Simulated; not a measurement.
# Ba2O6NH3, PBE: a self-consistent calculation at fixed positions

Program: an electronic-structure code (development build), plane waves with its own PAW datasets. The cell is strained, with displaced atoms. It was generated, and needn't be a real material.

## Input

Lengths are in Å, energies in eV and positions fractional. Keys for the starting density, mixing and convergence are left out.

```yaml
crystal:
  lattice:
    - [3.525066, 6.131453, 0.162323]
    - [-3.518939, 6.127915, -0.021862]
    - [0.101408, 0.04465, 3.954879]
  atoms:
    - { symbol: Ba, position: [0.330045, 0.33557, 0.001385] }
    - { symbol: Ba, position: [0.667267, 0.671318, 0.005656] }
    - { symbol: O, position: [0.185192, 0.998025, 0.012787] }
    - { symbol: O, position: [0.999499, 0.818953, 0.010236] }
    - { symbol: O, position: [0.821062, 0.177512, 0.990195] }
    - { symbol: "N", position: [0.0025, 0.998242, 0.001485] }
    - { symbol: O, position: [0.451463, 0.545722, 0.490612] }
    - { symbol: O, position: [0.549738, 0.005408, 0.497074] }
    - { symbol: O, position: [0.001675, 0.444174, 0.492496] }
    - { symbol: H, position: [0.301819, 0.695992, 0.49315] }
    - { symbol: H, position: [0.691043, 0.004502, 0.509483] }
    - { symbol: H, position: [0.006037, 0.305064, 0.490582] }
kpoints:
  mp_grid: { grid: [3, 3, 5], shift: [0.0, 0.5, 0.0] }
magnetization:
  spin_polarized: false
scf:
  occupations: { method: fermi_dirac }
  lower_state_search: "off"
hamiltonian:
  pseudopotentials: { kind: paw }
  xc: pbe
basis:
  ecutwfc: 420
```

## Result

- Free energy: -15738.8764 eV per cell, -1311.5730 eV per atom (its zero depends on the PAW datasets)
- Energy extrapolated to zero smearing: -15738.8764 eV per cell
- Valence electrons: 64
- k-points at the start of the run: 23
- Spin: not polarised

Electrons near each atom are the smooth valence density's integral over a sphere (radii in Å: Ba 1.40, O 0.95, N 1.02, H 0.66). The spheres may overlap, only waves up to 11 Å⁻¹ are summed, and the values aren't ionic charges.

| Atom | Electrons |
|---|---|
| Ba 1 | 7.34 |
| Ba 2 | 7.33 |
| O 3 | 5.88 |
| O 4 | 5.91 |
| O 5 | 5.91 |
| N 6 | 6.43 |
| O 7 | 5.71 |
| O 8 | 5.77 |
| O 9 | 5.80 |
| H 10 | 0.87 |
| H 11 | 0.99 |
| H 12 | 1.06 |

Long-wave Fourier components of the smooth valence density, as its integral over the cell times exp(-iG·r), in electrons:

| h k l | d, Å | Re | Im |
|---|---|---|---|
| 1 1 0 | 6.128 | 1.96 | 0.27 |
| 1 0 0 | 6.103 | 2.28 | -0.28 |
| 0 1 0 | 6.102 | 2.45 | -0.25 |
| 0 0 1 | 3.950 | 11.3 | -1.36 |
| 2 1 0 | 3.534 | 6.56 | -2.74 |
| 1 2 0 | 3.533 | 6.79 | 2.66 |
| 1 -1 0 | 3.518 | 6.80 | 2.63 |
| 1 0 1 | 3.405 | 11.4 | -0.29 |
| 0 1 -1 | 3.368 | 11.5 | 0.56 |
| 1 1 1 | 3.355 | 11.5 | 0.00 |
| 1 1 -1 | 3.286 | 11.9 | -0.11 |
| 0 1 1 | 3.266 | 12.6 | 0.83 |
| 1 0 -1 | 3.234 | 12.5 | 0.07 |
| 2 2 0 | 3.064 | 9.60 | 0.36 |

This state isn't known to be the ground state.
